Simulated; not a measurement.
# Te6Rb2Hf2Ag2, PBE: a self-consistent calculation at fixed positions

Program: an electronic-structure code (development build), plane waves with its own PAW datasets. The cell is disordered. It was generated, and needn't be a real material.

## Input

Lengths are in Å, energies in eV and positions fractional. Keys for the starting density, mixing and convergence are left out.

```yaml
crystal:
  lattice:
    - [7.346018, -0.019029, 0.50655]
    - [-0.200972, 8.220257, 0.522312]
    - [0.086221, 0.882081, 6.853397]
  atoms:
    - { symbol: Te, position: [0.558877, 0.891112, 0.506595] }
    - { symbol: Te, position: [0.423983, 0.363497, 0.006962] }
    - { symbol: Rb, position: [0.214231, 0.583827, 0.610096] }
    - { symbol: Rb, position: [0.76931, 0.048078, 0.034287] }
    - { symbol: Te, position: [0.764891, 0.447148, 0.747262] }
    - { symbol: Te, position: [0.011965, 0.366158, 0.18487] }
    - { symbol: Hf, position: [0.160399, 0.745386, 0.07875] }
    - { symbol: Hf, position: [0.538842, 0.284412, 0.450823] }
    - { symbol: Te, position: [0.245264, 0.065176, 0.263839] }
    - { symbol: Te, position: [0.777644, 0.625201, 0.327938] }
    - { symbol: Ag, position: [0.949946, 0.940413, 0.58773] }
    - { symbol: Ag, position: [0.241177, 0.112994, 0.810195] }
kpoints:
  mp_grid: { grid: [3, 3, 3], shift: [0.5, 0.5, 0.5] }
magnetization:
  spin_polarized: false
scf:
  occupations: { method: fermi_dirac }
  lower_state_search: "off"
hamiltonian:
  pseudopotentials: { kind: paw }
  xc: pbe
basis:
  ecutwfc: 420
```

## Result

- Free energy: -95035.4174 eV per cell, -7919.6181 eV per atom (its zero depends on the PAW datasets)
- Energy extrapolated to zero smearing: -95035.2662 eV per cell
- Valence electrons: 204
- k-points at the start of the run: 14
- Spin: not polarised

Electrons near each atom are the smooth valence density's integral over a sphere (radii in Å: Te 1.40, Rb 1.40, Hf 1.40, Ag 1.40). The spheres may overlap, only waves up to 11 Å⁻¹ are summed, and the values aren't ionic charges.

| Atom | Electrons |
|---|---|
| Te 1 | 14.04 |
| Te 2 | 14.06 |
| Rb 3 | 7.49 |
| Rb 4 | 7.49 |
| Te 5 | 14.05 |
| Te 6 | 14.05 |
| Hf 7 | 23.58 |
| Hf 8 | 23.58 |
| Te 9 | 14.05 |
| Te 10 | 14.04 |
| Ag 11 | 17.87 |
| Ag 12 | 17.91 |

Long-wave Fourier components of the smooth valence density, as its integral over the cell times exp(-iG·r), in electrons:

| h k l | d, Å | Re | Im |
|---|---|---|---|
| 0 1 0 | 8.083 | 6.23 | -15.9 |
| 1 0 0 | 7.334 | 2.39 | -14.7 |
| 0 0 1 | 6.759 | -11.1 | -15.2 |
| 0 1 1 | 5.759 | -7.03 | 9.38 |
| 1 -1 0 | 5.539 | 7.84 | -53.2 |
| 1 1 0 | 5.330 | 4.19 | 9.20 |
| 1 0 1 | 5.199 | 17.0 | -39.1 |
| 1 0 -1 | 4.770 | 26.6 | -33.6 |
| 0 1 -1 | 4.755 | -18.0 | -7.98 |
| 1 1 1 | 4.634 | 12.5 | 8.11 |
| 1 -1 -1 | 4.432 | -9.25 | -10.2 |
| 1 -1 1 | 4.151 | -13.8 | 18.1 |
| 0 2 0 | 4.042 | -1.42 | 16.2 |
| 1 1 -1 | 3.846 | 6.20 | -12.7 |

This state isn't known to be the ground state.
